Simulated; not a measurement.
# VO3Sr, PBE: a self-consistent calculation at fixed positions

Program: an electronic-structure code (development build), plane waves with its own PAW datasets. The cell is a known structure type with other elements put in, at an estimated volume. It was generated, and needn't be a real material.

## Input

Lengths are in Å, energies in eV and positions fractional. Keys for the starting density, mixing and convergence are left out.

```yaml
crystal:
  lattice:
    - [3.84754027, 0.0, 0.0]
    - [0.0, 3.84754027, 0.0]
    - [0.0, 0.0, 3.84754027]
  atoms:
    - { symbol: V, position: [0.0, 0.0, 0.0], spin: 1.0 }
    - { symbol: O, position: [0.5, 0.0, 0.0] }
    - { symbol: O, position: [0.0, 0.5, 0.0] }
    - { symbol: O, position: [0.0, 0.0, 0.5] }
    - { symbol: Sr, position: [0.5, 0.5, 0.5] }
kpoints:
  mp_grid: { grid: [5, 5, 5], shift: [0.0, 0.0, 0.0] }
magnetization:
  spin_polarized: true
scf:
  occupations: { method: gaussian, width: 0.0468 }
hamiltonian:
  pseudopotentials: { kind: paw }
  xc: pbe
basis:
  ecutwfc: 420
```

## Result

- Free energy: -8165.2271 eV per cell, -1633.0454 eV per atom (its zero depends on the PAW datasets)
- Energy extrapolated to zero smearing: -8165.2252 eV per cell
- Valence electrons: 41
- k-points at the start of the run: 10
- Spin: collinear
- Total spin moment of the cell: about 0.8 μB

Electrons near each atom are the smooth valence density's integral over a sphere (radii in Å: V 1.40, O 0.95, Sr 1.40). The spheres may overlap, only waves up to 11 Å⁻¹ are summed, and the values aren't ionic charges. The spin moments are the program's own, from other spheres that don't overlap.

| Atom | Electrons | Spin moment, μB |
|---|---|---|
| V 1 | 13.48 | 0.57 |
| O 2 | 5.73 | 0.00 |
| O 3 | 5.73 | 0.00 |
| O 4 | 5.73 | 0.00 |
| Sr 5 | 8.09 | 0.00 |

Long-wave Fourier components of the smooth valence density, as its integral over the cell times exp(-iG·r), in electrons:

| h k l | d, Å | Re | Im |
|---|---|---|---|
| 0 0 1 | 3.848 | 8.63 | 0.00 |
| 0 1 0 | 3.848 | 8.63 | 0.00 |
| 1 0 0 | 3.848 | 8.63 | 0.00 |
| 0 1 1 | 2.721 | 7.50 | 0.00 |
| 0 1 -1 | 2.721 | 7.50 | 0.00 |
| 1 0 1 | 2.721 | 7.50 | 0.00 |
| 1 0 -1 | 2.721 | 7.50 | 0.00 |
| 1 1 0 | 2.721 | 7.50 | 0.00 |
| 1 -1 0 | 2.721 | 7.50 | 0.00 |
| 1 1 1 | 2.221 | -6.99 | 0.00 |
| 1 1 -1 | 2.221 | -6.99 | 0.00 |
| 1 -1 1 | 2.221 | -6.99 | 0.00 |
| 1 -1 -1 | 2.221 | -6.99 | 0.00 |
| 0 0 2 | 1.924 | 16.0 | 0.00 |

This state isn't known to be the ground state.
